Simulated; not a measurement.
# SnW, a composed functional: a self-consistent calculation at fixed positions

Program: an electronic-structure code (development build), plane waves with its own PAW datasets. The cell is a known structure type with other elements put in, at an estimated volume. It was generated, and needn't be a real material.

## Input

Lengths are in Å, energies in eV and positions fractional. Keys for the starting density, mixing and convergence are left out.

```yaml
crystal:
  lattice:
    - [0.0, 2.34564739, 2.34564739]
    - [2.34564739, 0.0, 2.34564739]
    - [2.34564739, 2.34564739, 0.0]
  atoms:
    - { symbol: Sn, position: [0.5, 0.5, 0.5] }
    - { symbol: W, position: [0.0, 0.0, 0.0], spin: 1.0 }
kpoints:
  mp_grid: { grid: [4, 4, 4], shift: [0, 0, 0] }
magnetization:
  spin_polarized: true
scf:
  occupations: { method: fermi_dirac }
hamiltonian:
  pseudopotentials: { kind: paw }
  xc:
    exchange: pbe
    correlation: pbe
    exx: { coeff: 0.471, omega: 0.233 }
basis:
  ecutwfc: 420
```

## Result

The hybrid ran on the mesh above. Its free energy and density were then corrected to a 7×7×7 mesh, by adding the change that a PBE run showed between the two meshes.

- Free energy: -16409.5963 eV per cell, -8204.7981 eV per atom (its zero depends on the PAW datasets)
- Valence electrons: 28
- k-points at the start of the run: 8
- Spin: collinear
- Total spin moment of the cell: about -0.2 μB

Electrons near each atom are the smooth valence density's integral over a sphere (radii in Å: Sn 1.40, W 1.40). The spheres may overlap, only waves up to 11 Å⁻¹ are summed, and the values aren't ionic charges. The spin moments are the program's own, from other spheres that don't overlap.

| Atom | Electrons | Spin moment, μB |
|---|---|---|
| Sn 1 | 14.07 | 0.00 |
| W 2 | 13.82 | -0.14 |

Long-wave Fourier components of the smooth valence density, as its integral over the cell times exp(-iG·r), in electrons:

| h k l | d, Å | Re | Im |
|---|---|---|---|
| 0 1 0 | 2.708 | -0.88 | 0.00 |
| 1 0 0 | 2.708 | -0.88 | 0.00 |
| 1 1 1 | 2.708 | -0.88 | 0.00 |
| 0 0 1 | 2.708 | -0.88 | 0.00 |
| 0 1 1 | 2.346 | 11.6 | 0.00 |
| 1 0 1 | 2.346 | 11.6 | 0.00 |
| 1 1 0 | 2.346 | 11.6 | 0.00 |
| 1 -1 0 | 1.659 | 6.35 | 0.00 |
| 1 2 1 | 1.659 | 6.35 | 0.00 |
| 2 1 1 | 1.659 | 6.35 | 0.00 |
| 0 1 -1 | 1.659 | 6.35 | 0.00 |
| 1 0 -1 | 1.659 | 6.35 | 0.00 |
| 1 1 2 | 1.659 | 6.35 | 0.00 |
| 0 2 1 | 1.415 | -1.47 | 0.00 |

This state isn't known to be the ground state.
